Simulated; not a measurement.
# Ca2C2N4, PBE: a self-consistent calculation at fixed positions

Program: an electronic-structure code (development build), plane waves with its own PAW datasets. The cell is disordered. It was generated, and needn't be a real material.

## Input

Lengths are in Å, energies in eV and positions fractional. Keys for the starting density, mixing and convergence are left out.

```yaml
crystal:
  lattice:
    - [4.17099, 1.211653, 0.216914]
    - [-0.897109, 5.478247, 0.064682]
    - [-1.458039, -1.124947, 5.347492]
  atoms:
    - { symbol: Ca, position: [0.955717, 0.180212, 0.047377] }
    - { symbol: Ca, position: [0.30358, 0.552532, 0.770315] }
    - { symbol: C, position: [0.003957, 0.139615, 0.535501] }
    - { symbol: C, position: [0.720722, 0.507695, 0.42778] }
    - { symbol: "N", position: [0.544374, 0.172235, 0.352852] }
    - { symbol: "N", position: [0.624466, 0.842549, 0.16808] }
    - { symbol: "N", position: [0.079779, 0.78463, 0.356511] }
    - { symbol: "N", position: [0.397906, 0.027135, 0.775038] }
kpoints:
  mp_grid: { grid: [4, 4, 4], shift: [0.0, 0.0, 0.0] }
magnetization:
  spin_polarized: false
scf:
  occupations: { method: fermi_dirac }
  lower_state_search: "off"
hamiltonian:
  pseudopotentials: { kind: paw }
  xc: pbe
basis:
  ecutwfc: 420
```

## Result

- Free energy: -5654.5386 eV per cell, -706.8173 eV per atom (its zero depends on the PAW datasets)
- Energy extrapolated to zero smearing: -5654.4607 eV per cell
- Valence electrons: 48
- k-points at the start of the run: 36
- Spin: not polarised

Electrons near each atom are the smooth valence density's integral over a sphere (radii in Å: Ca 1.40, C 1.06, N 1.02). The spheres may overlap, only waves up to 11 Å⁻¹ are summed, and the values aren't ionic charges.

| Atom | Electrons |
|---|---|
| Ca 1 | 8.36 |
| Ca 2 | 8.34 |
| C 3 | 3.14 |
| C 4 | 3.07 |
| N 5 | 4.34 |
| N 6 | 4.27 |
| N 7 | 4.26 |
| N 8 | 4.38 |

Long-wave Fourier components of the smooth valence density, as the integral over the cell of the density times exp(-iG·r), in electrons:

| h k l | d, Å | Re | Im |
|---|---|---|---|
| 0 1 0 | 5.473 | 4.65 | -3.63 |
| 0 0 1 | 5.430 | -0.35 | -1.65 |
| 1 0 0 | 4.188 | 0.14 | -2.42 |
| 0 1 -1 | 4.103 | 2.66 | 3.25 |
| 1 0 -1 | 3.791 | -10.2 | 3.77 |
| 0 1 1 | 3.646 | 3.17 | -7.63 |
| 1 1 0 | 3.476 | 4.55 | -0.55 |
| 1 1 -1 | 3.382 | 0.32 | -5.32 |
| 1 -1 0 | 3.194 | -2.08 | 6.21 |
| 1 0 1 | 2.985 | 11.5 | -2.99 |
| 1 -1 -1 | 2.905 | 5.29 | 10.9 |
| 0 2 0 | 2.736 | -0.62 | -8.82 |
| 0 0 2 | 2.715 | -3.78 | 3.04 |
| 1 -1 1 | 2.623 | -2.93 | 9.13 |

This state isn't known to be the ground state.
